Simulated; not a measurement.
# O4TbBi2I, PBE: a self-consistent calculation at fixed positions

Program: an electronic-structure code (development build), plane waves with its own PAW datasets. The cell is strained, with displaced atoms. It was generated, and needn't be a real material.

## Input

Lengths are in Å, energies in eV and positions fractional. Keys for the starting density, mixing and convergence are left out.

```yaml
crystal:
  lattice:
    - [3.891206, 0.083384, 0.017115]
    - [0.083384, 3.912046, -0.105363]
    - [0.041867, -0.257741, 9.624124]
  atoms:
    - { symbol: O, position: [0.499328, 0.004674, 0.855364] }
    - { symbol: O, position: [0.004273, 0.487647, 0.852138] }
    - { symbol: O, position: [0.486101, 0.98065, 0.14587] }
    - { symbol: O, position: [0.003749, 0.501168, 0.150845] }
    - { symbol: Tb, position: [0.995391, 0.993561, 0.9995] }
    - { symbol: Bi, position: [0.494924, 0.513447, 0.742147] }
    - { symbol: Bi, position: [0.507073, 0.509304, 0.262201] }
    - { symbol: I, position: [0.99089, 0.007308, 0.500588] }
kpoints:
  mp_grid: { grid: [5, 5, 2], shift: [0.0, 0.0, 0.0] }
magnetization:
  spin_polarized: false
scf:
  occupations: { method: fermi_dirac }
  lower_state_search: "off"
hamiltonian:
  pseudopotentials: { kind: paw }
  xc: pbe
basis:
  ecutwfc: 420
```

## Result

- Free energy: -44518.5515 eV per cell, -5564.8189 eV per atom (its zero depends on the PAW datasets)
- Energy extrapolated to zero smearing: -44518.1965 eV per cell
- Valence electrons: 90
- k-points at the start of the run: 26
- Spin: not polarised

Electrons near each atom are the smooth valence density's integral over a sphere (radii in Å: O 0.95, Tb 1.40, Bi 1.40, I 1.40). The spheres may overlap, only waves up to 11 Å⁻¹ are summed, and the values aren't ionic charges.

| Atom | Electrons |
|---|---|
| O 1 | 5.69 |
| O 2 | 5.69 |
| O 3 | 5.67 |
| O 4 | 5.68 |
| Tb 5 | 16.85 |
| Bi 6 | 12.77 |
| Bi 7 | 12.75 |
| I 8 | 15.13 |

Long-wave Fourier components of the smooth valence density, as its integral over the cell times exp(-iG·r), in electrons:

| h k l | d, Å | Re | Im |
|---|---|---|---|
| 0 0 1 | 9.613 | 14.1 | 0.04 |
| 0 0 2 | 4.807 | 0.60 | 0.67 |
| 0 1 0 | 3.905 | 6.46 | 1.49 |
| 1 0 0 | 3.888 | 6.46 | 0.49 |
| 0 1 -1 | 3.688 | 2.28 | 0.92 |
| 1 0 1 | 3.618 | 2.98 | -0.72 |
| 1 0 -1 | 3.592 | 2.23 | -0.75 |
| 0 1 1 | 3.552 | 3.68 | 1.21 |
| 0 0 3 | 3.204 | -12.9 | 0.45 |
| 0 1 -2 | 3.114 | 37.9 | -0.71 |
| 1 0 2 | 3.039 | 36.8 | 0.59 |
| 1 0 -2 | 3.008 | 37.3 | 1.41 |
| 0 1 2 | 2.954 | 38.2 | -1.48 |
| 1 1 0 | 2.817 | 17.9 | -1.13 |

This state isn't known to be the ground state.
